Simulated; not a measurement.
# Ru2Ag, LDA with spin-orbit coupling: a self-consistent calculation at fixed positions

Program: an electronic-structure code (development build), plane waves with its own PAW datasets. The cell is a known structure type with other elements put in, at an estimated volume. It was generated, and needn't be a real material.

## Input

Lengths are in Å, energies in eV and positions fractional. Keys for the starting density, mixing and convergence are left out.

```yaml
crystal:
  lattice:
    - [2.77522129, 0.0, 0.0]
    - [0.0, 2.77522129, 0.0]
    - [0.0, 0.0, 5.7259787]
  atoms:
    - { symbol: Ru, position: [0.5, 0.5, 0.295], spin: 2, spin_axis: [0.0, 0.0, 1.0] }
    - { symbol: Ru, position: [0.5, 0.5, 0.705], spin: 2, spin_axis: [0.0, 0.0, 1.0] }
    - { symbol: Ag, position: [0.0, 0.0, 0.0] }
kpoints:
  mp_grid: { grid: [6, 6, 3], shift: [0.0, 0.0, 0.0] }
magnetization:
  noncollinear: true
  spin_orbit: true
scf:
  occupations: { method: fermi_dirac }
hamiltonian:
  pseudopotentials: { kind: paw_fr }
  xc: lda
basis:
  ecutwfc: 420
```

## Result

- Free energy: -18976.7509 eV per cell, -6325.5836 eV per atom (its zero depends on the PAW datasets)
- Energy extrapolated to zero smearing: -18976.6750 eV per cell
- Valence electrons: 51
- k-points at the start of the run: 20
- Spin: spinor wavefunctions, with every site's spin moment under 0.01 μB

Electrons near each atom are the smooth valence density's integral over a sphere (radii in Å: Ru 1.40, Ag 1.40). The spheres may overlap, only waves up to 11 Å⁻¹ are summed, and the values aren't ionic charges.

| Atom | Electrons |
|---|---|
| Ru 1 | 15.32 |
| Ru 2 | 15.32 |
| Ag 3 | 18.81 |

Long-wave Fourier components of the smooth valence density, as its integral over the cell times exp(-iG·r), in electrons:

| h k l | d, Å | Re | Im |
|---|---|---|---|
| 0 0 1 | 5.726 | 9.07 | 0.00 |
| 0 0 2 | 2.863 | -3.40 | 0.00 |
| 0 1 0 | 2.775 | -5.95 | 0.00 |
| 1 0 0 | 2.775 | -5.95 | 0.00 |
| 0 1 1 | 2.497 | 15.2 | 0.00 |
| 0 1 -1 | 2.497 | 15.2 | 0.00 |
| 1 0 1 | 2.497 | 15.2 | 0.00 |
| 1 0 -1 | 2.497 | 15.2 | 0.00 |
| 0 1 2 | 1.993 | 17.9 | 0.00 |
| 0 1 -2 | 1.993 | 17.9 | 0.00 |
| 1 0 2 | 1.993 | 17.9 | 0.00 |
| 1 0 -2 | 1.993 | 17.9 | 0.00 |
| 1 1 0 | 1.962 | 19.2 | 0.00 |
| 1 -1 0 | 1.962 | 19.2 | 0.00 |

This state isn't known to be the ground state.
